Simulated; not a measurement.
# Ir2Mn6N2, RPBE +U: a self-consistent calculation at fixed positions

Program: an electronic-structure code (development build), plane waves with its own PAW datasets. The cell is disordered. It was generated, and needn't be a real material.

## Input

Lengths are in Å, energies in eV and positions fractional. Keys for the starting density, mixing and convergence are left out.

```yaml
crystal:
  lattice:
    - [4.829495, -0.066954, 1.031324]
    - [-0.480111, 5.542544, -0.94299]
    - [0.669161, -0.046424, 5.174617]
  atoms:
    - { symbol: Ir, position: [0.54616, 0.664316, 0.291366], spin: 1.0 }
    - { symbol: Ir, position: [0.91406, 0.014008, 0.144423], spin: 1.0 }
    - { symbol: Mn, position: [0.932757, 0.424622, 0.432765], spin: 4.5 }
    - { symbol: Mn, position: [0.652841, 0.748278, 0.791689], spin: 4.5 }
    - { symbol: Mn, position: [0.309153, 0.390748, 0.962498], spin: 4.5 }
    - { symbol: Mn, position: [0.158845, 0.69968, 0.7549], spin: 4.5 }
    - { symbol: Mn, position: [0.407571, 0.064746, 0.185497], spin: 4.5 }
    - { symbol: Mn, position: [0.816396, 0.341801, 0.919593], spin: 4.5 }
    - { symbol: "N", position: [0.985265, 0.915076, 0.489953], spin: 0.0 }
    - { symbol: "N", position: [0.163214, 0.718522, 0.213658], spin: 0.0 }
kpoints:
  mp_grid: { grid: [4, 3, 4], shift: [0.5, 0.5, 0.0] }
magnetization:
  spin_polarized: true
scf:
  occupations: { method: fermi_dirac }
hamiltonian:
  pseudopotentials: { kind: paw }
  xc: rpbe
  hubbard:
    projectors: all-electron-ortho-atomic
    sites:
      - { species: Ir, l: d, u_eff: 2.64 }
      - { species: Mn, l: d, u_eff: 1.47 }
basis:
  ecutwfc: 420
```

## Result

- Free energy: -48073.3310 eV per cell, -4807.3331 eV per atom (its zero depends on the PAW datasets)
- Energy extrapolated to zero smearing: -48073.2333 eV per cell
- Valence electrons: 134
- k-points at the start of the run: 24
- Spin: collinear
- Total spin moment of the cell: about -0.6 μB

Electrons near each atom are the smooth valence density's integral over a sphere (radii in Å: Ir 1.40, Mn 1.40, N 1.02). The spheres may overlap, only waves up to 11 Å⁻¹ are summed, and the values aren't ionic charges. The spin moments are the program's own, from other spheres that don't overlap.

| Atom | Electrons | Spin moment, μB |
|---|---|---|
| Ir 1 | 16.30 | -0.12 |
| Ir 2 | 16.43 | -0.12 |
| Mn 3 | 14.50 | 3.49 |
| Mn 4 | 14.72 | 3.12 |
| Mn 5 | 14.69 | 3.30 |
| Mn 6 | 14.66 | -3.53 |
| Mn 7 | 14.62 | -3.48 |
| Mn 8 | 14.63 | -3.55 |
| N 9 | 4.71 | 0.00 |
| N 10 | 4.87 | 0.01 |

Long-wave Fourier components of the smooth valence density, as its integral over the cell times exp(-iG·r), in electrons:

| h k l | d, Å | Re | Im |
|---|---|---|---|
| 0 1 0 | 5.529 | -11.4 | 12.7 |
| 0 0 1 | 4.864 | 22.4 | -11.1 |
| 1 0 0 | 4.644 | 6.02 | 5.45 |
| 1 0 1 | 4.062 | -10.0 | 2.73 |
| 0 1 -1 | 3.962 | 14.5 | 3.75 |
| 1 -1 0 | 3.696 | -2.60 | 10.6 |
| 1 -1 1 | 3.623 | 8.82 | -2.50 |
| 1 1 0 | 3.431 | 1.12 | -8.72 |
| 0 1 1 | 3.405 | -4.98 | -29.6 |
| 1 1 1 | 3.009 | -4.43 | 11.5 |
| 1 0 -1 | 2.928 | -7.22 | -9.50 |
| 0 2 0 | 2.765 | -3.74 | 5.11 |
| 1 1 -1 | 2.636 | 11.9 | 9.04 |
| 0 2 -1 | 2.577 | 10.4 | 30.9 |

This state isn't known to be the ground state.
